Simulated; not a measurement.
# Ti5S8Au, a composed functional: a self-consistent calculation at fixed positions

Program: an electronic-structure code (development build), plane waves with its own PAW datasets. The cell is a known structure type with other elements put in, at an estimated volume. It was generated, and needn't be a real material.

## Input

Lengths are in Å, energies in eV and positions fractional. Keys for the starting density, mixing and convergence are left out.

```yaml
crystal:
  lattice:
    - [0.0, 3.426379, 0.0]
    - [8.975193, -1.713189, 0.0]
    - [2.125686, 0.0, -8.444015]
  atoms:
    - { symbol: Ti, position: [0.154, 0.308, 0.5061] }
    - { symbol: Ti, position: [0.846, 0.692, 0.4939] }
    - { symbol: Ti, position: [0.7919, 0.5838, 0.849] }
    - { symbol: Ti, position: [0.2081, 0.4162, 0.151] }
    - { symbol: S, position: [0.6606, 0.3212, 0.9993] }
    - { symbol: S, position: [0.3394, 0.6788, 0.0007] }
    - { symbol: S, position: [0.9268, 0.8536, 0.6767] }
    - { symbol: S, position: [0.0732, 0.1464, 0.3233] }
    - { symbol: Ti, position: [0.5, 0.0, 0.5] }
    - { symbol: S, position: [0.2584, 0.5168, 0.6618] }
    - { symbol: S, position: [0.7416, 0.4832, 0.3382] }
    - { symbol: S, position: [0.586, 0.172, 0.6838] }
    - { symbol: S, position: [0.414, 0.828, 0.3162] }
    - { symbol: Au, position: [0.0, 0.0, 0.0] }
kpoints:
  mp_grid: { grid: [5, 2, 2], shift: [0.5, 0.5, 0.0] }
magnetization:
  spin_polarized: false
scf:
  occupations: { method: fermi_dirac }
  lower_state_search: "off"
hamiltonian:
  pseudopotentials: { kind: paw }
  xc: { exchange: r2scan, correlation: pbesol }
basis:
  ecutwfc: 500
```

## Result

- Free energy: -33005.1616 eV per cell, -2357.5115 eV per atom (its zero depends on the PAW datasets)
- Energy extrapolated to zero smearing: -33005.0148 eV per cell
- Valence electrons: 127
- k-points at the start of the run: 10
- Spin: not polarised

Electrons near each atom are the smooth valence density's integral over a sphere (radii in Å: Ti 1.40, S 1.32, Au 1.40). The spheres may overlap, only waves up to 11 Å⁻¹ are summed, and the values aren't ionic charges.

| Atom | Electrons |
|---|---|
| Ti 1 | 10.97 |
| Ti 2 | 10.97 |
| Ti 3 | 10.98 |
| Ti 4 | 10.98 |
| S 5 | 5.43 |
| S 6 | 5.43 |
| S 7 | 5.53 |
| S 8 | 5.53 |
| Ti 9 | 10.99 |
| S 10 | 5.54 |
| S 11 | 5.54 |
| S 12 | 5.41 |
| S 13 | 5.41 |
| Au 14 | 17.53 |

Long-wave Fourier components of the smooth valence density, as its integral over the cell times exp(-iG·r), in electrons:

| h k l | d, Å | Re | Im |
|---|---|---|---|
| 0 1 0 | 8.704 | -1.90 | 0.00 |
| 0 0 1 | 8.444 | -6.45 | 0.00 |
| 0 1 1 | 6.970 | -8.18 | 0.00 |
| 0 1 -1 | 5.434 | 7.10 | 0.00 |
| 0 2 0 | 4.352 | 15.5 | 0.00 |
| 0 2 1 | 4.322 | 31.1 | 0.00 |
| 0 1 2 | 4.225 | 7.76 | 0.00 |
| 0 0 2 | 4.222 | 30.1 | 0.00 |
| 0 2 -1 | 3.533 | 5.37 | 0.00 |
| 0 2 2 | 3.485 | 17.0 | 0.00 |
| 0 1 -2 | 3.480 | 23.8 | 0.00 |
| 1 -1 0 | 3.362 | 14.6 | 0.00 |
| 1 0 0 | 3.362 | 14.6 | 0.00 |
| 1 0 1 | 3.175 | -1.03 | 0.00 |

This state isn't known to be the ground state.
